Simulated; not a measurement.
# S8Se2Ag4, a composed functional: a self-consistent calculation at fixed positions

Program: an electronic-structure code (development build), plane waves with its own PAW datasets. The cell is a known structure type with other elements put in, at an estimated volume. It was generated, and needn't be a real material.

## Input

Lengths are in Å, energies in eV and positions fractional. Keys for the starting density, mixing and convergence are left out.

```yaml
crystal:
  lattice:
    - [-3.468941, 5.95424, 0.0]
    - [3.468941, 0.0, 7.450164]
    - [3.468941, 5.95424, 0.0]
  atoms:
    - { symbol: S, position: [0.8047, 0.1066, 0.2561] }
    - { symbol: S, position: [0.3019, 0.1066, 0.1373] }
    - { symbol: S, position: [0.1373, 0.3934, 0.3019] }
    - { symbol: S, position: [0.2561, 0.3934, 0.8047] }
    - { symbol: S, position: [0.1953, 0.8934, 0.7439] }
    - { symbol: S, position: [0.6981, 0.8934, 0.8627] }
    - { symbol: S, position: [0.8627, 0.6066, 0.6981] }
    - { symbol: S, position: [0.7439, 0.6066, 0.1953] }
    - { symbol: Se, position: [0.125, 0.25, 0.125] }
    - { symbol: Se, position: [0.875, 0.75, 0.875] }
    - { symbol: Ag, position: [0.4475, 0.25, 0.4475] }
    - { symbol: Ag, position: [0.8025, 0.25, 0.8025] }
    - { symbol: Ag, position: [0.5525, 0.75, 0.5525] }
    - { symbol: Ag, position: [0.1975, 0.75, 0.1975] }
kpoints:
  mp_grid: { grid: [3, 3, 3], shift: [0.0, 0.5, 0.0] }
magnetization:
  spin_polarized: false
scf:
  occupations: { method: fermi_dirac }
  lower_state_search: "off"
hamiltonian:
  pseudopotentials: { kind: paw }
  xc:
    exchange: { pbe: { weight: 1.0, kappa: 0.734, mu: 0.2763 } }
    correlation: pbesol
basis:
  ecutwfc: 420
```

## Result

- Free energy: -48868.7274 eV per cell, -3490.6234 eV per atom (its zero depends on the PAW datasets)
- Energy extrapolated to zero smearing: -48868.7274 eV per cell
- Valence electrons: 156
- k-points at the start of the run: 8
- Spin: not polarised

Electrons near each atom are the smooth valence density's integral over a sphere (radii in Å: S 1.32, Se 1.40, Ag 1.40). The spheres may overlap, only waves up to 11 Å⁻¹ are summed, and the values aren't ionic charges.

| Atom | Electrons |
|---|---|
| S 1 | 5.81 |
| S 2 | 5.81 |
| S 3 | 5.81 |
| S 4 | 5.81 |
| S 5 | 5.81 |
| S 6 | 5.81 |
| S 7 | 5.81 |
| S 8 | 5.81 |
| Se 9 | 17.27 |
| Se 10 | 17.27 |
| Ag 11 | 17.84 |
| Ag 12 | 17.84 |
| Ag 13 | 17.84 |
| Ag 14 | 17.84 |

Long-wave Fourier components of the smooth valence density, as its integral over the cell times exp(-iG·r), in electrons:

| h k l | d, Å | Re | Im |
|---|---|---|---|
| 0 0 1 | 5.561 | 4.94 | 0.00 |
| 0 1 1 | 5.561 | -4.94 | 0.00 |
| 1 0 0 | 5.561 | 4.94 | 0.00 |
| 1 -1 0 | 5.561 | 4.94 | 0.00 |
| 1 -1 1 | 4.651 | -4.50 | 0.00 |
| 1 1 1 | 4.651 | 4.50 | 0.00 |
| 0 1 -1 | 3.825 | 10.2 | 0.00 |
| 0 2 1 | 3.825 | -10.2 | 0.00 |
| 1 1 0 | 3.825 | -10.2 | 0.00 |
| 1 -2 0 | 3.825 | -10.2 | 0.00 |
| 0 2 0 | 3.725 | -75.3 | 0.00 |
| 1 0 2 | 3.357 | -57.9 | 0.00 |
| 1 1 2 | 3.357 | -57.9 | 0.00 |
| 2 0 1 | 3.357 | -57.9 | 0.00 |

This state isn't known to be the ground state.
